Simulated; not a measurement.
# K2NiO2, revPBE0: a self-consistent calculation at fixed positions

Program: an electronic-structure code (development build), plane waves with its own PAW datasets. The cell matches entry 1530497 of the Crystallography Open Database, at 0.967 times its volume per atom.

## Input

Lengths are in Å, energies in eV and positions fractional. Keys for the starting density, mixing and convergence are left out.

```yaml
crystal:
  lattice:
    - [-1.95438732, 1.95438732, 6.34770447]
    - [1.95438732, -1.95438732, 6.34770447]
    - [1.95438732, 1.95438732, -6.34770447]
  atoms:
    - { symbol: K, position: [0.6574, 0.6574, 0.0] }
    - { symbol: K, position: [0.3426, 0.3426, 0.0] }
    - { symbol: Ni, position: [0.0, 0.0, 0.0], spin: 2.0 }
    - { symbol: O, position: [0.8686, 0.8686, 0.0] }
    - { symbol: O, position: [0.1314, 0.1314, 0.0] }
kpoints:
  mp_grid: { grid: [5, 5, 6], shift: [0, 0, 0] }
magnetization:
  spin_polarized: true
scf:
  occupations: { method: fermi_dirac }
hamiltonian:
  pseudopotentials: { kind: paw }
  xc: revpbe0
basis:
  ecutwfc: 420
```

## Result

- Free energy: -10060.9403 eV per cell, -2012.1881 eV per atom (its zero depends on the PAW datasets)
- Energy extrapolated to zero smearing: -10060.9403 eV per cell
- Valence electrons: 48
- k-points at the start of the run: 48
- Spin: collinear
- Total spin moment of the cell: about 2.0 μB

Electrons near each atom are the smooth valence density's integral over a sphere (radii in Å: K 1.40, Ni 1.38, O 0.95). The spheres may overlap, only waves up to 11 Å⁻¹ are summed, and the values aren't ionic charges. The spin moments are the program's own, from other spheres that don't overlap.

| Atom | Electrons | Spin moment, μB |
|---|---|---|
| K 1 | 7.87 | 0.00 |
| K 2 | 7.87 | 0.00 |
| Ni 3 | 18.80 | 1.41 |
| O 4 | 5.74 | 0.25 |
| O 5 | 5.74 | 0.25 |

Long-wave Fourier components of the smooth valence density, as its integral over the cell times exp(-iG·r), in electrons:

| h k l | d, Å | Re | Im |
|---|---|---|---|
| 1 1 -1 | 6.348 | 9.68 | 0.00 |
| 0 1 0 | 3.736 | 15.1 | 0.00 |
| 0 1 -1 | 3.736 | 15.1 | 0.00 |
| 1 0 0 | 3.736 | 15.1 | 0.00 |
| 1 0 -1 | 3.736 | 15.1 | 0.00 |
| 2 2 -2 | 3.174 | -2.97 | 0.00 |
| 1 2 -2 | 2.871 | 15.8 | 0.00 |
| 1 2 -1 | 2.871 | 15.8 | 0.00 |
| 2 1 -2 | 2.871 | 15.8 | 0.00 |
| 2 1 -1 | 2.871 | 15.8 | 0.00 |
| 0 0 1 | 2.764 | 30.8 | 0.00 |
| 1 -1 0 | 2.764 | 30.8 | 0.00 |
| 0 2 -1 | 2.534 | 8.17 | 0.00 |
| 1 1 0 | 2.534 | 8.17 | 0.00 |

This state isn't known to be the ground state.
